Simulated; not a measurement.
# Te, r2SCAN: a self-consistent calculation at fixed positions

Program: an electronic-structure code (development build), plane waves with its own PAW datasets. The system is an isolated atom, molecule or cluster in a periodic box.

## Input

Lengths are in Å, energies in eV and positions fractional. Keys for the starting density, mixing and convergence are left out.

```yaml
crystal:
  lattice:
    - [7.014142, 0.0, 0.0]
    - [0.0, 7.014142, 0.0]
    - [0.0, 0.0, 7.014142]
  atoms:
    - { symbol: Te, position: [0.5, 0.5, 0.5], spin: 2.0 }
kpoints:
  mp_grid: { grid: [1, 1, 1], shift: [0.0, 0.0, 0.0] }
magnetization:
  spin_polarized: true
scf:
  occupations: { method: gaussian, width: 0.0721 }
hamiltonian:
  pseudopotentials: { kind: paw }
  xc: r2scan
basis:
  ecutwfc: 500
```

## Result

- Free energy: -6992.4889 eV per cell, -6992.4889 eV per atom (its zero depends on the PAW datasets)
- Energy extrapolated to zero smearing: -6992.4889 eV per cell
- Valence electrons: 16
- k-points at the start of the run: 1 (the crystal's symmetry wasn't imposed)
- Spin: collinear
- Total spin moment of the cell: about 2.0 μB

Electrons near each atom are the smooth valence density's integral over a sphere (radii in Å: Te 1.40). The spheres may overlap, only waves up to 11 Å⁻¹ are summed, and the values aren't ionic charges. The spin moments are the program's own, from other spheres that don't overlap.

| Atom | Electrons | Spin moment, μB |
|---|---|---|
| Te 1 | 13.83 | 1.99 |

Long-wave Fourier components of the smooth valence density, as its integral over the cell times exp(-iG·r), in electrons:

| h k l | d, Å | Re | Im |
|---|---|---|---|
| 0 0 1 | 7.014 | -14.2 | 0.00 |
| 0 1 0 | 7.014 | -14.2 | 0.00 |
| 1 0 0 | 7.014 | -14.2 | 0.00 |
| 0 1 1 | 4.960 | 12.6 | 0.00 |
| 0 1 -1 | 4.960 | 12.9 | 0.00 |
| 1 0 1 | 4.960 | 12.9 | 0.00 |
| 1 0 -1 | 4.960 | 12.6 | 0.00 |
| 1 1 0 | 4.960 | 12.9 | 0.00 |
| 1 -1 0 | 4.960 | 12.6 | 0.00 |
| 1 1 1 | 4.050 | -11.7 | 0.00 |
| 1 1 -1 | 4.050 | -11.7 | 0.00 |
| 1 -1 1 | 4.050 | -11.7 | 0.00 |
| 1 -1 -1 | 4.050 | -11.2 | 0.00 |
| 0 0 2 | 3.507 | 10.5 | 0.00 |

This state isn't known to be the ground state.
